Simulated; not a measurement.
# Rb2SbAgCl6, r2SCAN: a self-consistent calculation at fixed positions

Program: an electronic-structure code (development build), plane waves with its own PAW datasets. The cell is a known structure type with other elements put in, then strained and with its atoms displaced. It was generated, and needn't be a real material.

## Input

Lengths are in Å, energies in eV and positions fractional. Keys for the starting density, mixing and convergence are left out.

```yaml
crystal:
  lattice:
    - [0.013633, 5.169256, 5.173912]
    - [5.145772, 0.018977, 5.168568]
    - [5.140781, 5.15892, 0.023969]
  atoms:
    - { symbol: Rb, position: [0.254883, 0.259636, 0.22074] }
    - { symbol: Rb, position: [0.735379, 0.762935, 0.735053] }
    - { symbol: Sb, position: [0.033947, 0.028257, 0.945895] }
    - { symbol: Ag, position: [0.481451, 0.469289, 0.538469] }
    - { symbol: Cl, position: [0.760786, 0.262457, 0.272422] }
    - { symbol: Cl, position: [0.227849, 0.771282, 0.264187] }
    - { symbol: Cl, position: [0.249707, 0.73654, 0.775412] }
    - { symbol: Cl, position: [0.754452, 0.223093, 0.787162] }
    - { symbol: Cl, position: [0.237395, 0.232165, 0.770172] }
    - { symbol: Cl, position: [0.758485, 0.744438, 0.246469] }
kpoints:
  mp_grid: { grid: [3, 3, 3], shift: [0.0, 0.5, 0.0] }
magnetization:
  spin_polarized: false
scf:
  occupations: { method: fermi_dirac }
  lower_state_search: "off"
hamiltonian:
  pseudopotentials: { kind: paw }
  xc: r2scan
basis:
  ecutwfc: 500
```

## Result

- Free energy: -27172.2950 eV per cell, -2717.2295 eV per atom (its zero depends on the PAW datasets)
- Energy extrapolated to zero smearing: -27172.2950 eV per cell
- Valence electrons: 94
- k-points at the start of the run: 14
- Spin: not polarised

Electrons near each atom are the smooth valence density's integral over a sphere (radii in Å: Rb 1.40, Sb 1.40, Ag 1.40, Cl 1.28). The spheres may overlap, only waves up to 11 Å⁻¹ are summed, and the values aren't ionic charges.

| Atom | Electrons |
|---|---|
| Rb 1 | 7.44 |
| Rb 2 | 7.44 |
| Sb 3 | 13.35 |
| Ag 4 | 18.02 |
| Cl 5 | 6.26 |
| Cl 6 | 6.24 |
| Cl 7 | 6.30 |
| Cl 8 | 6.34 |
| Cl 9 | 6.51 |
| Cl 10 | 6.22 |

Long-wave Fourier components of the smooth valence density, as its integral over the cell times exp(-iG·r), in electrons:

| h k l | d, Å | Re | Im |
|---|---|---|---|
| 1 1 1 | 5.968 | -5.08 | -1.51 |
| 1 0 0 | 5.947 | -3.13 | -4.31 |
| 0 1 0 | 5.939 | -2.77 | -5.11 |
| 0 0 1 | 5.932 | -2.10 | 7.56 |
| 1 1 0 | 5.159 | 24.7 | 0.51 |
| 1 0 1 | 5.154 | 26.3 | -4.12 |
| 0 1 1 | 5.136 | 26.2 | 0.50 |
| 2 1 1 | 3.657 | 24.8 | -0.65 |
| 1 2 1 | 3.647 | 25.1 | 1.66 |
| 1 1 2 | 3.641 | 25.5 | 7.71 |
| 0 1 -1 | 3.636 | 23.1 | -2.35 |
| 1 -1 0 | 3.635 | 25.7 | -0.95 |
| 1 0 -1 | 3.634 | 23.1 | -1.05 |
| 2 2 1 | 3.118 | -7.46 | -8.53 |

This state isn't known to be the ground state.
